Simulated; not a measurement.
# Ir2Nb2, PBE: a self-consistent calculation at fixed positions

Program: an electronic-structure code (development build), plane waves with its own PAW datasets. The cell is disordered. It was generated, and needn't be a real material.

## Input

Lengths are in Å, energies in eV and positions fractional. Keys for the starting density, mixing and convergence are left out.

```yaml
crystal:
  lattice:
    - [4.543527, -0.517616, 0.356856]
    - [0.204376, 3.787649, 0.24736]
    - [-0.653448, 0.598031, 3.823868]
  atoms:
    - { symbol: Ir, position: [0.490317, 0.247577, 0.862311] }
    - { symbol: Ir, position: [0.352467, 0.855338, 0.413606] }
    - { symbol: Nb, position: [0.051869, 0.601024, 0.925122] }
    - { symbol: Nb, position: [0.862016, 0.155743, 0.456207] }
kpoints:
  mp_grid: { grid: [4, 5, 5], shift: [0.0, 0.5, 0.0] }
magnetization:
  spin_polarized: false
scf:
  occupations: { method: fermi_dirac }
  lower_state_search: "off"
hamiltonian:
  pseudopotentials: { kind: paw }
  xc: pbe
basis:
  ecutwfc: 420
```

## Result

- Free energy: -32973.5988 eV per cell, -8243.3997 eV per atom (its zero depends on the PAW datasets)
- Energy extrapolated to zero smearing: -32973.5373 eV per cell
- Valence electrons: 60
- k-points at the start of the run: 51
- Spin: not polarised

Electrons near each atom are the smooth valence density's integral over a sphere (radii in Å: Ir 1.40, Nb 1.40). The spheres may overlap, only waves up to 11 Å⁻¹ are summed, and the values aren't ionic charges.

| Atom | Electrons |
|---|---|
| Ir 1 | 16.34 |
| Ir 2 | 16.42 |
| Nb 3 | 11.78 |
| Nb 4 | 11.79 |

Long-wave Fourier components of the smooth valence density, as its integral over the cell times exp(-iG·r), in electrons:

| h k l | d, Å | Re | Im |
|---|---|---|---|
| 1 0 0 | 4.558 | -6.00 | -7.21 |
| 0 0 1 | 3.822 | -3.13 | 4.52 |
| 0 1 0 | 3.717 | 5.40 | -4.49 |
| 1 0 -1 | 3.080 | 1.46 | 2.25 |
| 0 1 1 | 2.983 | -5.43 | -10.7 |
| 1 -1 0 | 2.929 | -17.4 | -5.52 |
| 1 1 0 | 2.835 | 4.49 | 4.82 |
| 1 0 1 | 2.798 | -1.08 | -2.97 |
| 1 -1 -1 | 2.622 | -4.54 | -14.9 |
| 0 1 -1 | 2.431 | -17.1 | 1.58 |
| 1 1 1 | 2.386 | -21.0 | 11.2 |
| 2 0 0 | 2.279 | 7.91 | 9.28 |
| 1 1 -1 | 2.182 | 1.92 | 16.8 |
| 1 -1 1 | 2.110 | 9.41 | -6.78 |

This state isn't known to be the ground state.
